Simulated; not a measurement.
# Y3O8Cu4, r2SCAN: a self-consistent calculation at fixed positions

Program: an electronic-structure code (development build), plane waves with its own PAW datasets. The cell is a crystal's, with a point defect. It was generated, and needn't be a real material.

## Input

Lengths are in Å, energies in eV and positions fractional. Keys for the starting density, mixing and convergence are left out.

```yaml
crystal:
  lattice:
    - [5.396661, 3.072527, -0.032424]
    - [-1.793519, 3.063228, 0.008475]
    - [-0.065896, -0.006511, 11.514624]
  atoms:
    - { symbol: "Y", position: [0.00202, 0.005727, 0.989282] }
    - { symbol: "Y", position: [0.4483, 0.476356, 0.012153] }
    - { symbol: "Y", position: [0.9959, 0.015478, 0.514108] }
    - { symbol: O, position: [0.167149, 0.498581, 0.08166] }
    - { symbol: O, position: [0.704679, 0.978457, 0.078219] }
    - { symbol: O, position: [0.335742, 0.960519, 0.590245] }
    - { symbol: O, position: [0.848886, 0.493617, 0.588784] }
    - { symbol: O, position: [0.156034, 0.487562, 0.405181] }
    - { symbol: O, position: [0.63091, 0.974812, 0.414948] }
    - { symbol: O, position: [0.353236, 0.044324, 0.922962] }
    - { symbol: O, position: [0.844778, 0.488964, 0.913142] }
    - { symbol: Cu, position: [0.161743, 0.454008, 0.250044] }
    - { symbol: Cu, position: [0.670747, 0.972826, 0.243162] }
    - { symbol: Cu, position: [0.352307, 0.98261, 0.756227] }
    - { symbol: Cu, position: [0.803688, 0.542736, 0.736958] }
kpoints:
  mp_grid: { grid: [3, 5, 2], shift: [0.0, 0.0, 0.5] }
magnetization:
  spin_polarized: false
scf:
  occupations: { method: fermi_dirac }
  lower_state_search: "off"
hamiltonian:
  pseudopotentials: { kind: paw }
  xc: r2scan
basis:
  ecutwfc: 500
```

## Result

- Free energy: -42655.9101 eV per cell, -2843.7273 eV per atom (its zero depends on the PAW datasets)
- Energy extrapolated to zero smearing: -42655.6571 eV per cell
- Valence electrons: 157
- k-points at the start of the run: 15
- Spin: not polarised

Electrons near each atom are the smooth valence density's integral over a sphere (radii in Å: Y 1.40, O 0.95, Cu 1.40). The spheres may overlap, only waves up to 11 Å⁻¹ are summed, and the values aren't ionic charges.

| Atom | Electrons |
|---|---|
| Y 1 | 9.14 |
| Y 2 | 9.46 |
| Y 3 | 8.94 |
| O 4 | 5.85 |
| O 5 | 5.71 |
| O 6 | 5.43 |
| O 7 | 5.75 |
| O 8 | 5.59 |
| O 9 | 5.34 |
| O 10 | 5.85 |
| O 11 | 5.70 |
| Cu 12 | 18.77 |
| Cu 13 | 18.45 |
| Cu 14 | 18.53 |
| Cu 15 | 18.79 |

Long-wave Fourier components of the smooth valence density, as its integral over the cell times exp(-iG·r), in electrons:

| h k l | d, Å | Re | Im |
|---|---|---|---|
| 0 0 1 | 11.514 | 10.8 | 0.86 |
| 1 0 0 | 6.209 | 5.94 | 0.29 |
| 0 0 2 | 5.757 | -22.2 | -4.46 |
| 1 0 -1 | 5.489 | -5.11 | 0.77 |
| 1 0 1 | 5.442 | -10.5 | -6.80 |
| 1 0 -2 | 4.244 | 5.70 | -2.49 |
| 1 0 2 | 4.200 | 15.4 | -6.38 |
| 0 0 3 | 3.838 | 10.1 | 2.11 |
| 0 1 0 | 3.549 | 6.40 | 2.54 |
| 0 1 1 | 3.396 | -9.87 | -1.31 |
| 0 1 -1 | 3.387 | 3.52 | -4.25 |
| 1 0 -3 | 3.280 | -3.16 | -8.81 |
| 1 0 3 | 3.250 | -1.23 | 8.31 |
| 2 0 0 | 3.105 | -29.9 | 3.18 |

This state isn't known to be the ground state.
